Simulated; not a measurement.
# Ge2Lu6B, HSE06: a self-consistent calculation at fixed positions

Program: an electronic-structure code (development build), plane waves with its own PAW datasets. The cell is a known structure type with other elements put in, at an estimated volume. It was generated, and needn't be a real material.

## Input

Lengths are in Å, energies in eV and positions fractional. Keys for the starting density, mixing and convergence are left out.

```yaml
crystal:
  lattice:
    - [3.882314, 6.724363, 0.0]
    - [-3.882314, 6.724363, 0.0]
    - [0.0, 0.0, 3.810347]
  atoms:
    - { symbol: Ge, position: [0.3333, 0.3334, 0.5] }
    - { symbol: Ge, position: [0.6667, 0.6666, 0.5] }
    - { symbol: Lu, position: [0.5996, 0.4004, 0.0] }
    - { symbol: Lu, position: [0.4004, 0.0, 0.0] }
    - { symbol: Lu, position: [0.0, 0.5996, 0.0] }
    - { symbol: Lu, position: [0.2418, 0.7582, 0.5] }
    - { symbol: Lu, position: [0.7582, 0.0, 0.5] }
    - { symbol: Lu, position: [0.0, 0.2418, 0.5] }
    - { symbol: B, position: [0.0, 0.0, 0.0] }
kpoints:
  mp_grid: { grid: [2, 2, 3], shift: [0, 0, 0] }
magnetization:
  spin_polarized: false
scf:
  occupations: { method: cold, width: 0.0205 }
hamiltonian:
  pseudopotentials: { kind: paw }
  xc: hse06
basis:
  ecutwfc: 420
```

## Result

The hybrid ran on the mesh above. Its free energy and density were then corrected to a 3×3×5 mesh, by adding the change that a PBE run showed between the two meshes.

- Free energy: -97144.1977 eV per cell, -10793.7997 eV per atom (its zero depends on the PAW datasets)
- Valence electrons: 181
- k-points at the start of the run: 6
- Spin: not polarised

Electrons near each atom are the smooth valence density's integral over a sphere (radii in Å: Ge 1.40, Lu 1.40, B 1.15). The spheres may overlap, only waves up to 11 Å⁻¹ are summed, and the values aren't ionic charges.

| Atom | Electrons |
|---|---|
| Ge 1 | 13.01 |
| Ge 2 | 13.01 |
| Lu 3 | 22.82 |
| Lu 4 | 22.82 |
| Lu 5 | 22.82 |
| Lu 6 | 22.93 |
| Lu 7 | 22.92 |
| Lu 8 | 22.93 |
| B 9 | 2.52 |

Long-wave Fourier components of the smooth valence density, as its integral over the cell times exp(-iG·r), in electrons:

| h k l | d, Å | Re | Im |
|---|---|---|---|
| 0 1 0 | 6.724 | 0.78 | 0.00 |
| 1 0 0 | 6.724 | 0.79 | 0.00 |
| 1 1 0 | 6.724 | 0.79 | 0.00 |
| 1 2 0 | 3.882 | -18.7 | -4.32 |
| 1 -1 0 | 3.882 | -18.7 | -4.32 |
| 2 1 0 | 3.882 | -18.7 | 4.32 |
| 0 0 1 | 3.810 | -20.0 | 0.00 |
| 0 2 0 | 3.362 | 3.09 | 0.00 |
| 2 0 0 | 3.362 | 3.04 | 0.00 |
| 2 2 0 | 3.362 | 3.04 | 0.00 |
| 0 1 1 | 3.315 | -19.4 | 0.00 |
| 0 1 -1 | 3.315 | -19.4 | 0.00 |
| 1 0 1 | 3.315 | -19.4 | 0.00 |
| 1 0 -1 | 3.315 | -19.4 | 0.00 |

This state isn't known to be the ground state.
